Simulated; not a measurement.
# Al2HgSe4, BLYP: a self-consistent calculation at fixed positions

Program: an electronic-structure code (development build), plane waves with its own PAW datasets. The cell is a known structure type with other elements put in, at an estimated volume, with no exact symmetry. It was generated, and needn't be a real material.

## Input

Lengths are in Å, energies in eV and positions fractional. Keys for the starting density, mixing and convergence are left out.

```yaml
crystal:
  lattice:
    - [0.05444622, 5.69276264, 0.11797627]
    - [5.70448866, 0.05444622, -0.00977354]
    - [2.88866183, 2.76261397, -5.35188348]
  atoms:
    - { symbol: Al, position: [0.754347, 0.253798, 0.493099] }
    - { symbol: Hg, position: [0.002067, 0.000103, 0.004646] }
    - { symbol: Se, position: [0.40335, 0.413529, 0.72367] }
    - { symbol: Se, position: [0.582326, 0.124274, 0.277957] }
    - { symbol: Se, position: [0.86762, 0.866856, 0.721551] }
    - { symbol: Se, position: [0.133703, 0.605061, 0.276205] }
    - { symbol: Al, position: [0.506431, 0.494357, 0.990021] }
kpoints:
  mp_grid: { grid: [4, 4, 4], shift: [0.0, 0.0, 0.0] }
magnetization:
  spin_polarized: false
scf:
  occupations: { method: tetrahedron }
  lower_state_search: "off"
hamiltonian:
  pseudopotentials: { kind: paw }
  xc: blyp
basis:
  ecutwfc: 420
```

## Result

- Free energy: -36847.7825 eV per cell, -5263.9689 eV per atom (its zero depends on the PAW datasets)
- Valence electrons: 90
- k-points at the start of the run: 36
- Spin: not polarised

Electrons near each atom are the smooth valence density's integral over a sphere (radii in Å: Al 1.40, Hg 1.40, Se 1.40). The spheres may overlap, only waves up to 11 Å⁻¹ are summed, and the values aren't ionic charges.

| Atom | Electrons |
|---|---|
| Al 1 | 2.30 |
| Hg 2 | 18.65 |
| Se 3 | 15.19 |
| Se 4 | 15.21 |
| Se 5 | 15.19 |
| Se 6 | 15.16 |
| Al 7 | 2.35 |

Long-wave Fourier components of the smooth valence density, as its integral over the cell times exp(-iG·r), in electrons:

| h k l | d, Å | Re | Im |
|---|---|---|---|
| 0 0 1 | 5.402 | 7.40 | -0.45 |
| 1 0 0 | 5.121 | 10.3 | 0.29 |
| 0 1 1 | 5.052 | 11.1 | -0.90 |
| 0 1 0 | 5.036 | 11.4 | 0.26 |
| 1 0 1 | 4.950 | 10.1 | -1.57 |
| 1 1 1 | 4.067 | 15.9 | -0.80 |
| 1 -1 0 | 3.990 | 15.6 | -0.55 |
| 1 1 0 | 3.292 | 14.4 | 44.6 |
| 1 -1 -1 | 3.259 | 16.1 | -44.6 |
| 1 1 2 | 3.208 | 14.5 | -44.9 |
| 1 -1 1 | 3.162 | 12.5 | 43.5 |
| 1 0 -1 | 3.101 | 17.5 | -0.73 |
| 0 1 2 | 3.051 | 16.6 | -2.24 |
| 0 1 -1 | 3.040 | 15.9 | 1.61 |

This state isn't known to be the ground state.
